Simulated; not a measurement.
# Ni2P2, a composed functional: a self-consistent calculation at fixed positions

Program: an electronic-structure code (development build), plane waves with its own PAW datasets. The cell is a known structure type with other elements put in, at an estimated volume. It was generated, and needn't be a real material.

## Input

Lengths are in Å, energies in eV and positions fractional. Keys for the starting density, mixing and convergence are left out.

```yaml
crystal:
  lattice:
    - [1.55025091, 2.68511286, 0.0]
    - [-1.55025091, 2.68511286, 0.0]
    - [0.0, 0.0, 6.06450291]
  atoms:
    - { symbol: Ni, position: [0.0, 0.0, 0.0], spin: 2.0 }
    - { symbol: Ni, position: [0.0, 0.0, 0.5], spin: -2.0 }
    - { symbol: P, position: [0.3333, 0.3334, 0.25], spin: 0.0 }
    - { symbol: P, position: [0.6666, 0.6667, 0.75], spin: 0.0 }
kpoints:
  mp_grid: { grid: [7, 7, 3], shift: [0, 0, 0] }
magnetization:
  spin_polarized: true
scf:
  occupations: { method: gaussian, width: 0.022 }
hamiltonian:
  pseudopotentials: { kind: paw }
  xc:
    exchange: pbe
    correlation: pbe
    exx: { coeff: 0.314, omega: 0.18 }
basis:
  ecutwfc: 420
```

## Result

- Free energy: -13187.7206 eV per cell, -3296.9301 eV per atom (its zero depends on the PAW datasets)
- Energy extrapolated to zero smearing: -13187.7206 eV per cell
- Valence electrons: 46
- k-points at the start of the run: 44
- Spin: collinear
- Total spin moment of the cell: about 0.1 μB

Electrons near each atom are the smooth valence density's integral over a sphere (radii in Å: Ni 1.38, P 1.39). The spheres may overlap, only waves up to 11 Å⁻¹ are summed, and the values aren't ionic charges. The spin moments are the program's own, from other spheres that don't overlap.

| Atom | Electrons | Spin moment, μB |
|---|---|---|
| Ni 1 | 18.09 | 0.64 |
| Ni 2 | 18.09 | -0.64 |
| P 3 | 4.76 | 0.01 |
| P 4 | 4.76 | 0.01 |

Long-wave Fourier components of the smooth valence density, as the integral over the cell of the density times exp(-iG·r), in electrons:

| h k l | d, Å | Re | Im |
|---|---|---|---|
| 0 0 2 | 3.032 | 23.9 | 0.00 |
| 1 0 0 | 2.685 | 24.4 | 0.00 |
| 0 1 0 | 2.685 | 24.4 | 0.00 |
| 1 1 0 | 2.685 | 24.4 | 0.00 |
| 0 1 1 | 2.455 | -1.70 | 0.00 |
| 0 1 -1 | 2.455 | 1.70 | 0.00 |
| 1 0 1 | 2.455 | -1.70 | 0.00 |
| 1 0 -1 | 2.455 | 1.70 | 0.00 |
| 1 1 1 | 2.455 | 1.70 | 0.00 |
| 1 1 -1 | 2.455 | -1.70 | 0.00 |
| 0 1 2 | 2.010 | 21.4 | 0.00 |
| 0 1 -2 | 2.010 | 21.4 | 0.00 |
| 1 0 2 | 2.010 | 21.4 | 0.00 |
| 1 0 -2 | 2.010 | 21.4 | 0.00 |

This state isn't known to be the ground state.
